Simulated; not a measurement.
# O6Ho2H6Mo, PBE: a self-consistent calculation at fixed positions

Program: an electronic-structure code (development build), plane waves with its own PAW datasets. The cell is a crystal's, with a point defect. It was generated, and needn't be a real material.

## Input

Lengths are in Å, energies in eV and positions fractional. Keys for the starting density, mixing and convergence are left out.

```yaml
crystal:
  lattice:
    - [6.726635, -0.035116, 0.048687]
    - [-3.393729, 5.864996, 0.021188]
    - [0.027607, 0.029812, 3.791792]
  atoms:
    - { symbol: O, position: [0.395945, 0.308273, 0.241438] }
    - { symbol: O, position: [0.098073, 0.406172, 0.734075] }
    - { symbol: O, position: [0.684133, 0.080371, 0.226267] }
    - { symbol: O, position: [0.579426, 0.673164, 0.727473] }
    - { symbol: O, position: [0.919154, 0.593323, 0.294402] }
    - { symbol: O, position: [0.329259, 0.92075, 0.773295] }
    - { symbol: Ho, position: [0.325654, 0.668043, 0.240674] }
    - { symbol: Ho, position: [0.664692, 0.356926, 0.74998] }
    - { symbol: H, position: [0.29292, 0.132457, 0.22462] }
    - { symbol: H, position: [0.127181, 0.273798, 0.754464] }
    - { symbol: H, position: [0.882615, 0.158683, 0.231005] }
    - { symbol: H, position: [0.706396, 0.866295, 0.770179] }
    - { symbol: H, position: [0.855875, 0.722069, 0.260652] }
    - { symbol: H, position: [0.133798, 0.857514, 0.739813] }
    - { symbol: Mo, position: [0.047561, 0.08908, 0.46526] }
kpoints:
  mp_grid: { grid: [3, 3, 5], shift: [0.0, 0.5, 0.5] }
magnetization:
  spin_polarized: false
scf:
  occupations: { method: fermi_dirac }
  lower_state_search: "off"
hamiltonian:
  pseudopotentials: { kind: paw }
  xc: pbe
basis:
  ecutwfc: 420
```

## Result

- Free energy: -31089.2498 eV per cell, -2072.6167 eV per atom (its zero depends on the PAW datasets)
- Energy extrapolated to zero smearing: -31088.4473 eV per cell
- Valence electrons: 98
- k-points at the start of the run: 23
- Spin: not polarised

Electrons near each atom are the smooth valence density's integral over a sphere (radii in Å: O 0.95, Ho 1.40, H 0.66, Mo 1.40). The spheres may overlap, only waves up to 11 Å⁻¹ are summed, and the values aren't ionic charges.

| Atom | Electrons |
|---|---|
| O 1 | 5.76 |
| O 2 | 5.77 |
| O 3 | 5.59 |
| O 4 | 5.64 |
| O 5 | 5.65 |
| O 6 | 5.62 |
| Ho 7 | 18.76 |
| Ho 8 | 18.76 |
| H 9 | 0.98 |
| H 10 | 1.13 |
| H 11 | 0.84 |
| H 12 | 0.71 |
| H 13 | 0.72 |
| H 14 | 0.71 |
| Mo 15 | 12.83 |

Long-wave Fourier components of the smooth valence density, as its integral over the cell times exp(-iG·r), in electrons:

| h k l | d, Å | Re | Im |
|---|---|---|---|
| 1 -1 0 | 5.857 | -7.81 | 2.12 |
| 0 1 0 | 5.847 | -12.6 | -4.97 |
| 1 0 0 | 5.804 | -9.43 | -4.99 |
| 0 0 1 | 3.791 | -8.83 | -1.83 |
| 1 -2 0 | 3.388 | 23.7 | 12.1 |
| 2 -1 0 | 3.363 | 26.9 | 2.95 |
| 1 1 0 | 3.357 | 23.2 | -8.04 |
| 1 0 1 | 3.204 | -26.1 | -2.51 |
| 0 1 1 | 3.204 | 9.83 | -0.36 |
| 1 -1 1 | 3.190 | 8.07 | 0.09 |
| 1 -1 -1 | 3.176 | -25.4 | -2.04 |
| 0 1 -1 | 3.158 | -17.8 | 7.35 |
| 1 0 -1 | 3.145 | 6.70 | 4.14 |
| 2 -2 0 | 2.929 | -9.65 | 1.04 |

This state isn't known to be the ground state.
